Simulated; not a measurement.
# Ba2Ti2O6, r2SCAN: a self-consistent calculation at fixed positions

Program: an electronic-structure code (development build), plane waves with its own PAW datasets. The cell matches entry 9014492 of the Crystallography Open Database, at 1.008 times its volume per atom.

## Input

Lengths are in Å, energies in eV and positions fractional. Keys for the starting density, mixing and convergence are left out.

```yaml
crystal:
  lattice:
    - [-3.99268716, 2.84429337, 2.85436832]
    - [0.0, -2.84429337, 2.85436832]
    - [-3.99268716, -2.84429337, -2.85436832]
  atoms:
    - { symbol: Ba, position: [0.0, 0.0, 0.0] }
    - { symbol: Ba, position: [0.5, 0.0, 0.5] }
    - { symbol: Ti, position: [0.0085, 0.517, 0.4915] }
    - { symbol: Ti, position: [0.5085, 0.517, 0.9915] }
    - { symbol: O, position: [0.2445, 0.489, 0.7555] }
    - { symbol: O, position: [0.7445, 0.489, 0.2555] }
    - { symbol: O, position: [0.002265, 0.99233, 0.497735] }
    - { symbol: O, position: [0.502265, 0.99233, 0.997735] }
    - { symbol: O, position: [0.246165, 0.50453, 0.253835] }
    - { symbol: O, position: [0.746165, 0.50453, 0.753835] }
kpoints:
  mp_grid: { grid: [3, 5, 3], shift: [0.0, 0.0, 0.0] }
magnetization:
  spin_polarized: false
scf:
  occupations: { method: fermi_dirac }
hamiltonian:
  pseudopotentials: { kind: paw }
  xc: r2scan
basis:
  ecutwfc: 500
```

## Result

- Free energy: -20367.5913 eV per cell, -2036.7591 eV per atom (its zero depends on the PAW datasets)
- Energy extrapolated to zero smearing: -20367.5913 eV per cell
- Valence electrons: 80
- k-points at the start of the run: 16
- Spin: not polarised

Electrons near each atom are the smooth valence density's integral over a sphere (radii in Å: Ba 1.40, Ti 1.40, O 0.95). The spheres may overlap, only waves up to 11 Å⁻¹ are summed, and the values aren't ionic charges.

| Atom | Electrons |
|---|---|
| Ba 1 | 7.43 |
| Ba 2 | 7.43 |
| Ti 3 | 11.66 |
| Ti 4 | 11.66 |
| O 5 | 5.74 |
| O 6 | 5.74 |
| O 7 | 5.74 |
| O 8 | 5.74 |
| O 9 | 5.74 |
| O 10 | 5.74 |

Long-wave Fourier components of the smooth valence density, as its integral over the cell times exp(-iG·r), in electrons:

| h k l | d, Å | Re | Im |
|---|---|---|---|
| 0 1 0 | 4.029 | -16.9 | 1.95 |
| 1 0 -1 | 4.029 | -16.9 | 1.95 |
| 1 0 1 | 3.993 | -17.0 | 0.00 |
| 1 1 -1 | 2.854 | 10.7 | -2.12 |
| 1 -1 -1 | 2.844 | 11.1 | 0.00 |
| 0 0 2 | 2.836 | 10.9 | 2.77 |
| 1 1 1 | 2.836 | 10.9 | -2.77 |
| 2 0 0 | 2.836 | 10.9 | -2.77 |
| 1 -1 1 | 2.836 | 10.9 | 2.77 |
| 0 1 -2 | 2.322 | 14.5 | 3.78 |
| 2 1 0 | 2.322 | 14.5 | 3.78 |
| 0 1 2 | 2.317 | 14.2 | 0.00 |
| 2 -1 0 | 2.317 | 14.2 | 0.00 |
| 0 2 0 | 2.015 | 29.7 | -0.90 |

This state isn't known to be the ground state.
